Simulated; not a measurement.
# Yb3As3, a composed functional: a self-consistent calculation at fixed positions

Program: an electronic-structure code (development build), plane waves with its own PAW datasets. The cell is a slab in vacuum. It was generated, and needn't be a real material.

## Input

Lengths are in Å, energies in eV and positions fractional. Keys for the starting density, mixing and convergence are left out.

```yaml
crystal:
  lattice:
    - [4.208086, 0.0, 0.0]
    - [2.100095, -3.636337, 0.0]
    - [0.0, 0.0, 21.658317]
  atoms:
    - { symbol: Yb, position: [0.04234, 0.025933, 0.042921] }
    - { symbol: Yb, position: [0.443985, 0.395713, 0.188149] }
    - { symbol: Yb, position: [0.748894, 0.689615, 0.336629] }
    - { symbol: As, position: [0.828015, 0.701419, 0.124996] }
    - { symbol: As, position: [0.066209, 0.091543, 0.276178] }
    - { symbol: As, position: [0.523649, 0.305126, 0.421809] }
kpoints:
  mp_grid: { grid: [5, 5, 1], shift: [0.5, 0.5, 0.0] }
magnetization:
  spin_polarized: false
scf:
  occupations: { method: fermi_dirac, width: 0.1152 }
  lower_state_search: "off"
hamiltonian:
  pseudopotentials: { kind: paw }
  xc: { exchange: b88, correlation: lyp }
basis:
  ecutwfc: 420
```

## Result

- Free energy: -56058.5795 eV per cell, -9343.0966 eV per atom (its zero depends on the PAW datasets)
- Energy extrapolated to zero smearing: -56058.3062 eV per cell
- Valence electrons: 117
- k-points at the start of the run: 13
- Spin: not polarised

Electrons near each atom are the smooth valence density's integral over a sphere (radii in Å: Yb 1.40, As 1.40). The spheres may overlap, only waves up to 11 Å⁻¹ are summed, and the values aren't ionic charges.

| Atom | Electrons |
|---|---|
| Yb 1 | 22.02 |
| Yb 2 | 22.08 |
| Yb 3 | 22.12 |
| As 4 | 14.33 |
| As 5 | 14.27 |
| As 6 | 13.72 |

Long-wave Fourier components of the smooth valence density, as its integral over the cell times exp(-iG·r), in electrons:

| h k l | d, Å | Re | Im |
|---|---|---|---|
| 0 0 1 | 21.658 | 14.5 | -80.9 |
| 0 0 2 | 10.829 | -13.1 | -5.45 |
| 0 0 3 | 7.219 | 12.2 | -20.1 |
| 0 0 4 | 5.415 | -9.58 | -10.8 |
| 0 0 5 | 4.332 | 5.97 | -1.54 |
| 1 0 0 | 3.644 | 5.05 | 14.3 |
| 1 1 0 | 3.641 | 9.71 | 3.40 |
| 0 1 0 | 3.636 | -0.89 | -3.00 |
| 0 0 6 | 3.610 | 12.2 | -10.5 |
| 1 0 1 | 3.594 | 34.0 | -7.53 |
| 1 0 -1 | 3.594 | 10.5 | -12.2 |
| 1 1 1 | 3.590 | 17.6 | -3.29 |
| 1 1 -1 | 3.590 | 11.4 | -3.74 |
| 0 1 1 | 3.586 | 14.5 | 11.3 |

This state isn't known to be the ground state.
